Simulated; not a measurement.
# Cu2Ga2S4, r2SCAN +U: a self-consistent calculation at fixed positions

Program: an electronic-structure code (development build), plane waves with its own PAW datasets. The cell is strained, with displaced atoms. It was generated, and needn't be a real material.

## Input

Lengths are in Å, energies in eV and positions fractional. Keys for the starting density, mixing and convergence are left out.

```yaml
crystal:
  lattice:
    - [0.013785, 5.299798, 0.049654]
    - [5.510682, 0.013785, 0.15975]
    - [2.605797, 2.608167, -5.067663]
  atoms:
    - { symbol: Cu, position: [0.026268, 0.958539, 0.033981] }
    - { symbol: Cu, position: [0.763383, 0.216766, 0.486588] }
    - { symbol: Ga, position: [0.50083, 0.538612, 0.968968] }
    - { symbol: Ga, position: [0.260931, 0.736513, 0.51435] }
    - { symbol: S, position: [0.380272, 0.417313, 0.744644] }
    - { symbol: S, position: [0.618669, 0.127375, 0.260843] }
    - { symbol: S, position: [0.837215, 0.804523, 0.78138] }
    - { symbol: S, position: [0.109061, 0.609712, 0.304795] }
kpoints:
  mp_grid: { grid: [4, 4, 4], shift: [0.5, 0.0, 0.5] }
magnetization:
  spin_polarized: true
scf:
  occupations: { method: fermi_dirac }
hamiltonian:
  pseudopotentials: { kind: paw }
  xc: r2scan
  hubbard:
    projectors: all-electron-ortho-atomic
    sites: [{ species: Cu, l: d, u_eff: 3.16 }]
basis:
  ecutwfc: 500
```

## Result

- Free energy: -24468.6952 eV per cell, -3058.5869 eV per atom (its zero depends on the PAW datasets)
- Energy extrapolated to zero smearing: -24468.6952 eV per cell
- Valence electrons: 88
- k-points at the start of the run: 32
- Spin: collinear, with every site's spin moment under 0.01 μB

Electrons near each atom are the smooth valence density's integral over a sphere (radii in Å: Cu 1.40, Ga 1.40, S 1.32). The spheres may overlap, only waves up to 11 Å⁻¹ are summed, and the values aren't ionic charges.

| Atom | Electrons |
|---|---|
| Cu 1 | 18.49 |
| Cu 2 | 18.74 |
| Ga 3 | 12.81 |
| Ga 4 | 12.66 |
| S 5 | 5.71 |
| S 6 | 5.54 |
| S 7 | 5.78 |
| S 8 | 5.60 |

Long-wave Fourier components of the smooth valence density, as the integral over the cell of the density times exp(-iG·r), in electrons:

| h k l | d, Å | Re | Im |
|---|---|---|---|
| 0 0 1 | 5.165 | -1.60 | -1.80 |
| 0 1 0 | 4.981 | 5.69 | 2.95 |
| 1 0 0 | 4.751 | 5.73 | 4.30 |
| 0 1 1 | 4.742 | 0.05 | 4.54 |
| 1 0 1 | 4.680 | 6.10 | -13.8 |
| 1 1 1 | 3.825 | 0.75 | -6.47 |
| 1 -1 0 | 3.809 | -1.04 | 1.83 |
| 1 1 0 | 3.157 | 46.2 | 11.9 |
| 1 -1 1 | 3.107 | 44.9 | 0.45 |
| 1 -1 -1 | 3.026 | 47.9 | -19.2 |
| 0 1 -1 | 3.000 | 6.89 | 17.7 |
| 1 1 2 | 2.997 | 44.1 | -10.8 |
| 1 0 -1 | 2.912 | 3.22 | -1.42 |
| 1 0 2 | 2.863 | 1.09 | -4.69 |

This state isn't known to be the ground state.
